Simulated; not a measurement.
# RbLuS2, r2SCAN with spin-orbit coupling: a self-consistent calculation at fixed positions

Program: an electronic-structure code (development build), plane waves with its own PAW datasets. The cell is a known structure type with other elements put in, at an estimated volume. It was generated, and needn't be a real material.

## Input

Lengths are in Å, energies in eV and positions fractional. Keys for the starting density, mixing and convergence are left out.

```yaml
crystal:
  lattice:
    - [4.130377, 0.0, 0.0]
    - [-2.065188, 3.577017, 0.0]
    - [-2.065188, 1.192339, 7.435555]
  atoms:
    - { symbol: Rb, position: [0.0, 0.0, 0.0] }
    - { symbol: Lu, position: [0.5, 0.5, 0.5] }
    - { symbol: S, position: [0.23463, 0.76537, 0.70389] }
    - { symbol: S, position: [0.76537, 0.23463, 0.29611] }
kpoints:
  mp_grid: { grid: [5, 5, 3], shift: [0.5, 0.5, 0.0] }
magnetization:
  noncollinear: true
  spin_orbit: true
scf:
  occupations: { method: fermi_dirac, width: 0.0874 }
hamiltonian:
  pseudopotentials: { kind: paw_fr }
  xc: r2scan
basis:
  ecutwfc: 500
```

## Result

- Free energy: -19812.0609 eV per cell, -4953.0152 eV per atom (its zero depends on the PAW datasets)
- Energy extrapolated to zero smearing: -19812.0609 eV per cell
- Valence electrons: 46
- k-points at the start of the run: 24
- Spin: spinor wavefunctions, with every site's spin moment under 0.01 μB

Electrons near each atom are the smooth valence density's integral over a sphere (radii in Å: Rb 1.40, Lu 1.40, S 1.32). The spheres may overlap, only waves up to 11 Å⁻¹ are summed, and the values aren't ionic charges.

| Atom | Electrons |
|---|---|
| Rb 1 | 7.50 |
| Lu 2 | 22.65 |
| S 3 | 5.37 |
| S 4 | 5.37 |

Long-wave Fourier components of the smooth valence density, as its integral over the cell times exp(-iG·r), in electrons:

| h k l | d, Å | Re | Im |
|---|---|---|---|
| 0 0 1 | 7.436 | -18.4 | 0.00 |
| 0 0 2 | 3.718 | 18.2 | 0.00 |
| 1 0 0 | 3.532 | -12.9 | 0.00 |
| 0 1 0 | 3.532 | -12.9 | 0.00 |
| 1 -1 -1 | 3.532 | -12.9 | 0.00 |
| 0 1 1 | 3.406 | 16.7 | 0.00 |
| 1 0 -1 | 3.406 | 16.7 | 0.00 |
| 1 -1 0 | 3.406 | 16.7 | 0.00 |
| 0 1 -1 | 3.011 | 26.4 | 0.00 |
| 1 0 1 | 3.011 | 26.4 | 0.00 |
| 1 -1 -2 | 3.011 | 26.4 | 0.00 |
| 0 1 2 | 2.791 | -10.5 | 0.00 |
| 1 0 -2 | 2.791 | -10.5 | 0.00 |
| 1 -1 1 | 2.791 | -10.5 | 0.00 |

This state isn't known to be the ground state.
